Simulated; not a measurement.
# Cs6Al4, r2SCAN: a self-consistent calculation at fixed positions

Program: an electronic-structure code (development build), plane waves with its own PAW datasets. The cell is a known structure type with other elements put in, at an estimated volume. It was generated, and needn't be a real material.

## Input

Lengths are in Å, energies in eV and positions fractional. Keys for the starting density, mixing and convergence are left out.

```yaml
crystal:
  lattice:
    - [0.0, 8.020019, 0.0]
    - [6.959422, -4.010009, 0.0]
    - [4.505773, 0.0, -7.469319]
  atoms:
    - { symbol: Cs, position: [0.75, 0.3334, 0.0] }
    - { symbol: Cs, position: [0.5834, 0.3334, 0.5] }
    - { symbol: Cs, position: [0.0833, 0.0, 0.0] }
    - { symbol: Cs, position: [0.9167, 0.0, 0.5] }
    - { symbol: Cs, position: [0.4166, 0.6666, 0.0] }
    - { symbol: Cs, position: [0.25, 0.6666, 0.5] }
    - { symbol: Al, position: [0.4583, 0.0832, 0.875] }
    - { symbol: Al, position: [0.6249, 0.0832, 0.375] }
    - { symbol: Al, position: [0.125, 0.4166, 0.875] }
    - { symbol: Al, position: [0.2916, 0.4166, 0.375] }
kpoints:
  mp_grid: { grid: [3, 3, 3], shift: [0.0, 0.0, 0.5] }
magnetization:
  spin_polarized: false
scf:
  occupations: { method: cold, width: 0.0338 }
  lower_state_search: "off"
hamiltonian:
  pseudopotentials: { kind: paw }
  xc: r2scan
basis:
  ecutwfc: 500
```

## Result

- Free energy: -36258.7497 eV per cell, -3625.8750 eV per atom (its zero depends on the PAW datasets)
- Energy extrapolated to zero smearing: -36258.7490 eV per cell
- Valence electrons: 66
- k-points at the start of the run: 10
- Spin: not polarised

Electrons near each atom are the smooth valence density's integral over a sphere (radii in Å: Cs 1.40, Al 1.40). The spheres may overlap, only waves up to 11 Å⁻¹ are summed, and the values aren't ionic charges.

| Atom | Electrons |
|---|---|
| Cs 1 | 6.79 |
| Cs 2 | 6.79 |
| Cs 3 | 6.75 |
| Cs 4 | 6.75 |
| Cs 5 | 6.79 |
| Cs 6 | 6.79 |
| Al 7 | 2.04 |
| Al 8 | 2.04 |
| Al 9 | 2.04 |
| Al 10 | 2.04 |

Long-wave Fourier components of the smooth valence density, as its integral over the cell times exp(-iG·r), in electrons:

| h k l | d, Å | Re | Im |
|---|---|---|---|
| 1 0 0 | 6.654 | -2.94 | -2.91 |
| 1 -1 0 | 6.654 | -2.94 | 2.91 |
| 0 1 0 | 5.959 | -0.05 | -4.38 |
| 1 0 1 | 5.882 | 2.17 | 0.02 |
| 1 -1 -1 | 5.882 | -2.17 | 0.02 |
| 1 0 -1 | 4.380 | -0.01 | -1.54 |
| 1 -1 1 | 4.380 | 0.01 | -1.54 |
| 0 1 2 | 4.326 | 2.97 | -0.01 |
| 1 1 1 | 4.016 | -0.01 | -16.1 |
| 1 -2 -1 | 4.016 | 0.01 | -16.1 |
| 2 -1 0 | 4.010 | 16.0 | 0.00 |
| 1 0 2 | 3.751 | 1.44 | -1.38 |
| 1 -1 -2 | 3.751 | 1.44 | 1.38 |
| 0 0 2 | 3.735 | 25.0 | 4.11 |

This state isn't known to be the ground state.
